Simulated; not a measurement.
# Ge4Pt4Se4, BLYP: a self-consistent calculation at fixed positions

Program: an electronic-structure code (development build), plane waves with its own PAW datasets. The cell is strained, with displaced atoms. It was generated, and needn't be a real material.

## Input

Lengths are in Å, energies in eV and positions fractional. Keys for the starting density, mixing and convergence are left out.

```yaml
crystal:
  lattice:
    - [5.815621, -0.16679, -0.096451]
    - [-0.16837, 5.967426, -0.120277]
    - [-0.096082, -0.118692, 5.968509]
  atoms:
    - { symbol: Ge, position: [0.393607, 0.125544, 0.616375] }
    - { symbol: Ge, position: [0.625176, 0.869073, 0.090793] }
    - { symbol: Ge, position: [0.123557, 0.119694, 0.10857] }
    - { symbol: Ge, position: [0.882248, 0.848513, 0.599455] }
    - { symbol: Pt, position: [0.996399, 0.751172, 0.022093] }
    - { symbol: Pt, position: [0.967583, 0.22427, 0.49473] }
    - { symbol: Pt, position: [0.484072, 0.715919, 0.497167] }
    - { symbol: Pt, position: [0.514074, 0.246471, 0.999798] }
    - { symbol: Se, position: [0.61218, 0.412702, 0.35607] }
    - { symbol: Se, position: [0.366907, 0.58758, 0.890464] }
    - { symbol: Se, position: [0.87071, 0.356014, 0.893146] }
    - { symbol: Se, position: [0.124906, 0.603716, 0.357833] }
kpoints:
  mp_grid: { grid: [3, 3, 3], shift: [0.0, 0.0, 0.5] }
magnetization:
  spin_polarized: false
scf:
  occupations: { method: fermi_dirac }
  lower_state_search: "off"
hamiltonian:
  pseudopotentials: { kind: paw }
  xc: blyp
basis:
  ecutwfc: 420
```

## Result

- Free energy: -89337.2633 eV per cell, -7444.7719 eV per atom (its zero depends on the PAW datasets)
- Energy extrapolated to zero smearing: -89337.2379 eV per cell
- Valence electrons: 192
- k-points at the start of the run: 14
- Spin: not polarised

Electrons near each atom are the smooth valence density's integral over a sphere (radii in Å: Ge 1.40, Pt 1.40, Se 1.40). The spheres may overlap, only waves up to 11 Å⁻¹ are summed, and the values aren't ionic charges.

| Atom | Electrons |
|---|---|
| Ge 1 | 12.98 |
| Ge 2 | 13.21 |
| Ge 3 | 13.31 |
| Ge 4 | 13.15 |
| Pt 5 | 17.44 |
| Pt 6 | 17.21 |
| Pt 7 | 17.58 |
| Pt 8 | 17.62 |
| Se 9 | 15.78 |
| Se 10 | 15.41 |
| Se 11 | 15.50 |
| Se 12 | 15.61 |

Long-wave Fourier components of the smooth valence density, as the integral over the cell of the density times exp(-iG·r), in electrons:

| h k l | d, Å | Re | Im |
|---|---|---|---|
| 0 0 1 | 5.962 | 4.98 | -6.31 |
| 0 1 0 | 5.956 | -11.1 | -0.77 |
| 1 0 0 | 5.806 | -1.11 | 3.03 |
| 0 1 -1 | 4.304 | -2.87 | -8.46 |
| 1 -1 0 | 4.283 | 2.23 | 0.77 |
| 1 0 -1 | 4.233 | 0.78 | 3.53 |
| 0 1 1 | 4.129 | 5.29 | 0.45 |
| 1 0 1 | 4.090 | -0.48 | -3.04 |
| 1 1 0 | 4.042 | 11.4 | 3.95 |
| 1 -1 1 | 3.486 | -6.38 | -16.3 |
| 1 -1 -1 | 3.471 | -0.24 | -13.4 |
| 1 1 -1 | 3.430 | -3.56 | 18.8 |
| 1 1 1 | 3.268 | -2.94 | 13.6 |
| 0 0 2 | 2.981 | 52.5 | 3.64 |

This state isn't known to be the ground state.
